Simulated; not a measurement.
# C2Rb2Pd, a composed functional: a self-consistent calculation at fixed positions

Program: an electronic-structure code (development build), plane waves with its own PAW datasets. The cell matches entry 1526412 of the Crystallography Open Database, at 0.974 times its volume per atom.

## Input

Lengths are in Å, energies in eV and positions fractional. Keys for the starting density, mixing and convergence are left out.

```yaml
crystal:
  lattice:
    - [2.655149, 4.598852, 0.0]
    - [-2.655149, 4.598852, 0.0]
    - [0.0, 0.0, 5.241616]
  atoms:
    - { symbol: C, position: [0.0, 0.0, 0.3809] }
    - { symbol: C, position: [0.0, 0.0, 0.6191] }
    - { symbol: Rb, position: [0.3333, 0.3334, 0.2775] }
    - { symbol: Rb, position: [0.6667, 0.6666, 0.7225] }
    - { symbol: Pd, position: [0.0, 0.0, 0.0] }
kpoints:
  mp_grid: { grid: [3, 3, 2], shift: [0, 0, 0] }
magnetization:
  spin_polarized: false
scf:
  occupations: { method: cold, width: 0.1343 }
hamiltonian:
  pseudopotentials: { kind: paw }
  xc:
    exchange: pbe
    correlation: pbe
    exx: { coeff: 0.275, omega: 0.102 }
basis:
  ecutwfc: 420
```

## Result

The hybrid ran on the mesh above. Its free energy and density were then corrected to a 4×4×4 mesh, by adding the change that a PBE run showed between the two meshes.

- Free energy: -14017.7242 eV per cell, -2803.5448 eV per atom (its zero depends on the PAW datasets)
- Valence electrons: 44
- k-points at the start of the run: 8
- Spin: not polarised

Electrons near each atom are the smooth valence density's integral over a sphere (radii in Å: C 1.06, Rb 1.40, Pd 1.40). The spheres may overlap, only waves up to 11 Å⁻¹ are summed, and the values aren't ionic charges.

| Atom | Electrons |
|---|---|
| C 1 | 4.33 |
| C 2 | 4.33 |
| Rb 3 | 7.48 |
| Rb 4 | 7.48 |
| Pd 5 | 17.65 |

Long-wave Fourier components of the smooth valence density, as its integral over the cell times exp(-iG·r), in electrons:

| h k l | d, Å | Re | Im |
|---|---|---|---|
| 0 0 1 | 5.242 | 8.27 | 0.00 |
| 0 1 0 | 4.599 | 15.4 | 0.00 |
| 1 1 0 | 4.599 | 15.4 | 0.00 |
| 1 0 0 | 4.599 | 15.4 | 0.00 |
| 0 1 1 | 3.457 | 1.40 | 0.00 |
| 0 1 -1 | 3.457 | 18.3 | 0.00 |
| 1 1 1 | 3.457 | 18.3 | 0.00 |
| 1 1 -1 | 3.457 | 1.40 | 0.00 |
| 1 0 1 | 3.457 | 1.40 | 0.00 |
| 1 0 -1 | 3.457 | 18.3 | 0.00 |
| 1 2 0 | 2.655 | 21.4 | 0.00 |
| 1 -1 0 | 2.655 | 21.4 | 0.00 |
| 2 1 0 | 2.655 | 21.4 | 0.00 |
| 0 0 2 | 2.621 | 4.33 | 0.00 |

This state isn't known to be the ground state.
